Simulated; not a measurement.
# Cd2P2S6, PBE: a self-consistent calculation at fixed positions

Program: an electronic-structure code (development build), plane waves with its own PAW datasets. The cell is strained, with displaced atoms. It was generated, and needn't be a real material.

## Input

Lengths are in Å, energies in eV and positions fractional. Keys for the starting density, mixing and convergence are left out.

```yaml
crystal:
  lattice:
    - [3.076786, 5.411307, 0.012497]
    - [-3.110393, 5.430709, -0.032451]
    - [-3.052273, 1.804676, 6.464588]
  atoms:
    - { symbol: Cd, position: [0.348209, 0.343986, 0.990537] }
    - { symbol: Cd, position: [0.688415, 0.631471, 0.028985] }
    - { symbol: P, position: [0.02962, 0.958622, 0.1248] }
    - { symbol: P, position: [0.927552, 0.117983, 0.802889] }
    - { symbol: S, position: [0.707931, 0.179514, 0.248674] }
    - { symbol: S, position: [0.135718, 0.527352, 0.253722] }
    - { symbol: S, position: [0.390024, 0.832169, 0.26578] }
    - { symbol: S, position: [0.211687, 0.86891, 0.735864] }
    - { symbol: S, position: [0.949691, 0.425797, 0.770355] }
    - { symbol: S, position: [0.626082, 0.157385, 0.771463] }
kpoints:
  mp_grid: { grid: [4, 4, 3], shift: [0.0, 0.5, 0.5] }
magnetization:
  spin_polarized: false
scf:
  occupations: { method: fermi_dirac }
  lower_state_search: "off"
hamiltonian:
  pseudopotentials: { kind: paw }
  xc: pbe
basis:
  ecutwfc: 420
```

## Result

- Free energy: -23433.4922 eV per cell, -2343.3492 eV per atom (its zero depends on the PAW datasets)
- Energy extrapolated to zero smearing: -23433.4922 eV per cell
- Valence electrons: 86
- k-points at the start of the run: 24
- Spin: not polarised

Electrons near each atom are the smooth valence density's integral over a sphere (radii in Å: Cd 1.40, P 1.39, S 1.32). The spheres may overlap, only waves up to 11 Å⁻¹ are summed, and the values aren't ionic charges.

| Atom | Electrons |
|---|---|
| Cd 1 | 18.81 |
| Cd 2 | 18.61 |
| P 3 | 5.20 |
| P 4 | 6.60 |
| S 5 | 5.35 |
| S 6 | 5.32 |
| S 7 | 5.37 |
| S 8 | 5.59 |
| S 9 | 5.62 |
| S 10 | 5.84 |

Long-wave Fourier components of the smooth valence density, as its integral over the cell times exp(-iG·r), in electrons:

| h k l | d, Å | Re | Im |
|---|---|---|---|
| 0 0 1 | 6.490 | 40.0 | -1.42 |
| 1 1 0 | 5.227 | -3.09 | 1.20 |
| 1 0 0 | 5.181 | -9.36 | 1.00 |
| 0 1 1 | 5.173 | -9.30 | -0.01 |
| 0 1 0 | 4.743 | -14.0 | -4.69 |
| 1 1 1 | 4.729 | -9.61 | 2.77 |
| 1 0 -1 | 4.673 | -12.2 | -1.79 |
| 1 1 -1 | 3.628 | -9.50 | -0.18 |
| 1 0 1 | 3.623 | -11.4 | 6.42 |
| 0 1 2 | 3.586 | -12.0 | 1.51 |
| 0 0 2 | 3.245 | 8.45 | -2.45 |
| 0 1 -1 | 3.178 | -21.7 | -5.14 |
| 1 1 2 | 3.157 | -19.5 | 0.89 |
| 1 0 -2 | 3.134 | -18.7 | 1.12 |

This state isn't known to be the ground state.
